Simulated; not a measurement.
# Mo4Li4S8, a composed functional: a self-consistent calculation at fixed positions

Program: an electronic-structure code (development build), plane waves with its own PAW datasets. The cell is strained, with displaced atoms. It was generated, and needn't be a real material.

## Input

Lengths are in Å, energies in eV and positions fractional. Keys for the starting density, mixing and convergence are left out.

```yaml
crystal:
  lattice:
    - [3.86307, 5.698569, -0.038157]
    - [-3.245009, 5.672831, -0.019993]
    - [0.088132, 0.210201, 6.354311]
  atoms:
    - { symbol: Mo, position: [0.51421, 0.212928, 0.483762] }
    - { symbol: Mo, position: [0.515779, 0.736111, 0.460645] }
    - { symbol: Li, position: [0.054489, 0.69474, 0.004943] }
    - { symbol: Li, position: [0.978962, 0.28082, 0.990275] }
    - { symbol: Mo, position: [0.919351, 0.791514, 0.483974] }
    - { symbol: Mo, position: [0.089134, 0.224859, 0.487549] }
    - { symbol: S, position: [0.117154, 0.436707, 0.746405] }
    - { symbol: S, position: [0.891056, 0.572787, 0.243717] }
    - { symbol: S, position: [0.648604, 0.921129, 0.79002] }
    - { symbol: S, position: [0.373968, 0.080451, 0.215508] }
    - { symbol: S, position: [0.143211, 0.896058, 0.775815] }
    - { symbol: S, position: [0.864566, 0.141093, 0.220675] }
    - { symbol: S, position: [0.689907, 0.371638, 0.776488] }
    - { symbol: S, position: [0.334409, 0.618228, 0.253921] }
    - { symbol: Li, position: [0.532107, 0.214686, 0.014282] }
    - { symbol: Li, position: [0.48996, 0.762037, 0.963893] }
kpoints:
  mp_grid: { grid: [3, 3, 3], shift: [0.5, 0.0, 0.5] }
magnetization:
  spin_polarized: false
scf:
  occupations: { method: methfessel_paxton, width: 0.1758 }
  lower_state_search: "off"
hamiltonian:
  pseudopotentials: { kind: paw }
  xc: { exchange: rpw86, correlation: pbe }
basis:
  ecutwfc: 420
```

## Result

- Free energy: -28150.6178 eV per cell, -1759.4136 eV per atom (its zero depends on the PAW datasets)
- Energy extrapolated to zero smearing: -28150.6194 eV per cell
- Valence electrons: 116
- k-points at the start of the run: 14
- Spin: not polarised

Electrons near each atom are the smooth valence density's integral over a sphere (radii in Å: Mo 1.40, Li 1.40, S 1.32). The spheres may overlap, only waves up to 11 Å⁻¹ are summed, and the values aren't ionic charges.

| Atom | Electrons |
|---|---|
| Mo 1 | 12.45 |
| Mo 2 | 12.51 |
| Li 3 | 3.38 |
| Li 4 | 3.59 |
| Mo 5 | 12.60 |
| Mo 6 | 12.62 |
| S 7 | 5.54 |
| S 8 | 5.66 |
| S 9 | 5.44 |
| S 10 | 5.63 |
| S 11 | 5.32 |
| S 12 | 5.41 |
| S 13 | 5.33 |
| S 14 | 5.54 |
| Li 15 | 3.42 |
| Li 16 | 3.21 |

Long-wave Fourier components of the smooth valence density, as the integral over the cell of the density times exp(-iG·r), in electrons:

| h k l | d, Å | Re | Im |
|---|---|---|---|
| 0 0 1 | 6.356 | -32.4 | -5.82 |
| 1 0 0 | 6.181 | -0.27 | 2.01 |
| 0 1 0 | 5.869 | 5.70 | -0.86 |
| 1 1 0 | 5.682 | -8.99 | -0.12 |
| 1 0 1 | 4.485 | 0.69 | 2.11 |
| 1 0 -1 | 4.379 | 3.38 | -2.88 |
| 0 1 1 | 4.326 | -3.26 | -0.10 |
| 0 1 -1 | 4.298 | -4.97 | -0.72 |
| 1 1 1 | 4.296 | 6.31 | -0.09 |
| 1 1 -1 | 4.178 | 9.60 | -1.80 |
| 1 -1 0 | 3.548 | 0.98 | 1.43 |
| 2 1 0 | 3.425 | -9.79 | 0.74 |
| 1 2 0 | 3.265 | -1.23 | 4.80 |
| 0 0 2 | 3.178 | 16.2 | 10.0 |

This state isn't known to be the ground state.
